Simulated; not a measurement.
# BeIr, PBE: a self-consistent calculation at fixed positions

Program: an electronic-structure code (development build), plane waves with its own PAW datasets. The cell is a known structure type with other elements put in, then strained and with its atoms displaced. It was generated, and needn't be a real material.

## Input

Lengths are in Å, energies in eV and positions fractional. Keys for the starting density, mixing and convergence are left out.

```yaml
crystal:
  lattice:
    - [2.660472, -0.0315, 0.021968]
    - [-0.0315, 2.698191, -0.020494]
    - [0.021968, -0.020494, 2.715468]
  atoms:
    - { symbol: Be, position: [0.002887, 0.984313, 0.00314] }
    - { symbol: Ir, position: [0.493079, 0.546444, 0.52064] }
kpoints:
  mp_grid: { grid: [7, 7, 7], shift: [0.5, 0.0, 0.0] }
magnetization:
  spin_polarized: false
scf:
  occupations: { method: methfessel_paxton, width: 0.0563 }
  lower_state_search: "off"
hamiltonian:
  pseudopotentials: { kind: paw }
  xc: pbe
basis:
  ecutwfc: 420
```

## Result

- Free energy: -12028.7567 eV per cell, -6014.3783 eV per atom (its zero depends on the PAW datasets)
- Energy extrapolated to zero smearing: -12028.7566 eV per cell
- Valence electrons: 19
- k-points at the start of the run: 172
- Spin: not polarised

Electrons near each atom are the smooth valence density's integral over a sphere (radii in Å: Be 1.31, Ir 1.40). The spheres may overlap, only waves up to 11 Å⁻¹ are summed, and the values aren't ionic charges.

| Atom | Electrons |
|---|---|
| Be 1 | 3.24 |
| Ir 2 | 16.59 |

Long-wave Fourier components of the smooth valence density, as its integral over the cell times exp(-iG·r), in electrons:

| h k l | d, Å | Re | Im |
|---|---|---|---|
| 0 0 1 | 2.715 | -8.40 | 1.17 |
| 0 1 0 | 2.697 | -8.03 | 2.66 |
| 1 0 0 | 2.660 | -8.25 | -0.39 |
| 0 1 -1 | 1.928 | 5.28 | -0.84 |
| 1 -1 0 | 1.916 | 4.96 | 1.69 |
| 1 0 1 | 1.915 | 5.23 | -0.45 |
| 0 1 1 | 1.899 | 4.71 | -2.07 |
| 1 0 -1 | 1.885 | 4.98 | 0.86 |
| 1 1 0 | 1.872 | 4.83 | -1.20 |
| 1 -1 1 | 1.582 | -3.38 | -0.69 |
| 1 -1 -1 | 1.550 | -2.93 | -1.43 |
| 1 1 1 | 1.542 | -3.00 | 1.16 |
| 1 1 -1 | 1.540 | -3.19 | 0.36 |
| 0 0 2 | 1.357 | 1.89 | -0.51 |

This state isn't known to be the ground state.
